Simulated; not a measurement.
# Li4Tl2Mg, r2SCAN: a self-consistent calculation at fixed positions

Program: an electronic-structure code (development build), plane waves with its own PAW datasets. The cell is a crystal's, with a point defect. It was generated, and needn't be a real material.

## Input

Lengths are in Å, energies in eV and positions fractional. Keys for the starting density, mixing and convergence are left out.

```yaml
crystal:
  lattice:
    - [-3.462467, -0.016915, 3.152269]
    - [3.627572, -0.058497, 3.317374]
    - [-0.041582, 7.120172, -0.075411]
  atoms:
    - { symbol: Li, position: [0.005055, 0.493169, 0.244044] }
    - { symbol: Li, position: [0.496738, 0.006337, 0.767382] }
    - { symbol: Li, position: [0.015823, 0.508014, 0.748579] }
    - { symbol: Li, position: [0.494229, 0.018291, 0.256719] }
    - { symbol: Tl, position: [0.973299, 0.012323, 0.512472] }
    - { symbol: Tl, position: [0.515257, 0.543235, 0.003539] }
    - { symbol: Mg, position: [0.001435, 0.01419, 0.989861] }
kpoints:
  mp_grid: { grid: [4, 4, 3], shift: [0.0, 0.5, 0.5] }
magnetization:
  spin_polarized: false
scf:
  occupations: { method: fermi_dirac }
  lower_state_search: "off"
hamiltonian:
  pseudopotentials: { kind: paw }
  xc: r2scan
basis:
  ecutwfc: 500
```

## Result

- Free energy: -25664.8702 eV per cell, -3666.4100 eV per atom (its zero depends on the PAW datasets)
- Energy extrapolated to zero smearing: -25664.8191 eV per cell
- Valence electrons: 48
- k-points at the start of the run: 24
- Spin: not polarised

Electrons near each atom are the smooth valence density's integral over a sphere (radii in Å: Li 1.40, Tl 1.40, Mg 1.40). The spheres may overlap, only waves up to 11 Å⁻¹ are summed, and the values aren't ionic charges.

| Atom | Electrons |
|---|---|
| Li 1 | 2.53 |
| Li 2 | 2.61 |
| Li 3 | 2.55 |
| Li 4 | 2.54 |
| Tl 5 | 11.29 |
| Tl 6 | 11.33 |
| Mg 7 | 8.80 |

Long-wave Fourier components of the smooth valence density, as its integral over the cell times exp(-iG·r), in electrons:

| h k l | d, Å | Re | Im |
|---|---|---|---|
| 0 0 1 | 7.119 | 9.45 | 1.23 |
| 0 1 0 | 4.894 | 8.73 | 0.83 |
| 1 0 0 | 4.663 | 8.12 | 2.09 |
| 0 1 -1 | 4.079 | -9.47 | 0.99 |
| 0 1 1 | 3.988 | -9.68 | 3.76 |
| 1 0 -1 | 3.916 | -9.58 | -2.07 |
| 1 0 1 | 3.885 | -9.46 | 0.67 |
| 0 0 2 | 3.559 | 15.8 | -0.25 |
| 1 -1 0 | 3.542 | 15.5 | 3.82 |
| 1 1 0 | 3.232 | 14.2 | -2.28 |
| 1 -1 1 | 3.185 | 6.82 | 0.92 |
| 1 -1 -1 | 3.157 | 7.32 | -0.74 |
| 1 1 -1 | 2.967 | 6.47 | -4.59 |
| 1 1 1 | 2.919 | 5.93 | -2.82 |

This state isn't known to be the ground state.
